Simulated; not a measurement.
# K2Sn2As2, PBE: a self-consistent calculation at fixed positions

Program: an electronic-structure code (development build), plane waves with its own PAW datasets. The cell matches entry 1008518 of the Crystallography Open Database, at 1.002 times its volume per atom.

## Input

Lengths are in Å, energies in eV and positions fractional. Keys for the starting density, mixing and convergence are left out.

```yaml
crystal:
  lattice:
    - [4.105191, 0.0, 0.0]
    - [-2.052596, 3.555204, 0.0]
    - [0.0, 0.0, 12.825971]
  atoms:
    - { symbol: K, position: [0.3333, 0.6667, 0.0] }
    - { symbol: K, position: [0.6666, 0.3333, 0.5] }
    - { symbol: Sn, position: [0.0, 0.0, 0.2823] }
    - { symbol: Sn, position: [0.0, 0.0, 0.7823] }
    - { symbol: As, position: [0.3333, 0.6667, 0.6795] }
    - { symbol: As, position: [0.6666, 0.3333, 0.1795] }
kpoints:
  mp_grid: { grid: [5, 5, 2], shift: [0.0, 0.0, 0.0] }
magnetization:
  spin_polarized: false
scf:
  occupations: { method: fermi_dirac }
  lower_state_search: "off"
hamiltonian:
  pseudopotentials: { kind: paw }
  xc: pbe
basis:
  ecutwfc: 420
```

## Result

- Free energy: -24838.5992 eV per cell, -4139.7665 eV per atom (its zero depends on the PAW datasets)
- Energy extrapolated to zero smearing: -24838.5970 eV per cell
- Valence electrons: 76
- k-points at the start of the run: 18
- Spin: not polarised

Electrons near each atom are the smooth valence density's integral over a sphere (radii in Å: K 1.40, Sn 1.40, As 1.40). The spheres may overlap, only waves up to 11 Å⁻¹ are summed, and the values aren't ionic charges.

| Atom | Electrons |
|---|---|
| K 1 | 7.85 |
| K 2 | 7.85 |
| Sn 3 | 12.23 |
| Sn 4 | 12.23 |
| As 5 | 14.07 |
| As 6 | 14.07 |

Long-wave Fourier components of the smooth valence density, as its integral over the cell times exp(-iG·r), in electrons:

| h k l | d, Å | Re | Im |
|---|---|---|---|
| 0 0 2 | 6.413 | -24.3 | -11.5 |
| 0 1 0 | 3.555 | 1.72 | 0.00 |
| 1 0 0 | 3.555 | 1.71 | -0.01 |
| 1 -1 0 | 3.555 | 1.71 | -0.01 |
| 0 1 1 | 3.426 | -17.2 | 1.58 |
| 0 1 -1 | 3.426 | 17.2 | 1.58 |
| 1 0 1 | 3.426 | 17.2 | -1.58 |
| 1 0 -1 | 3.426 | -17.2 | -1.59 |
| 1 -1 1 | 3.426 | -17.2 | 1.58 |
| 1 -1 -1 | 3.426 | 17.2 | 1.59 |
| 0 0 4 | 3.207 | 17.9 | 8.01 |
| 0 1 2 | 3.109 | -14.1 | 14.8 |
| 0 1 -2 | 3.109 | -14.1 | -14.8 |
| 1 0 2 | 3.109 | -14.1 | 14.8 |

This state isn't known to be the ground state.
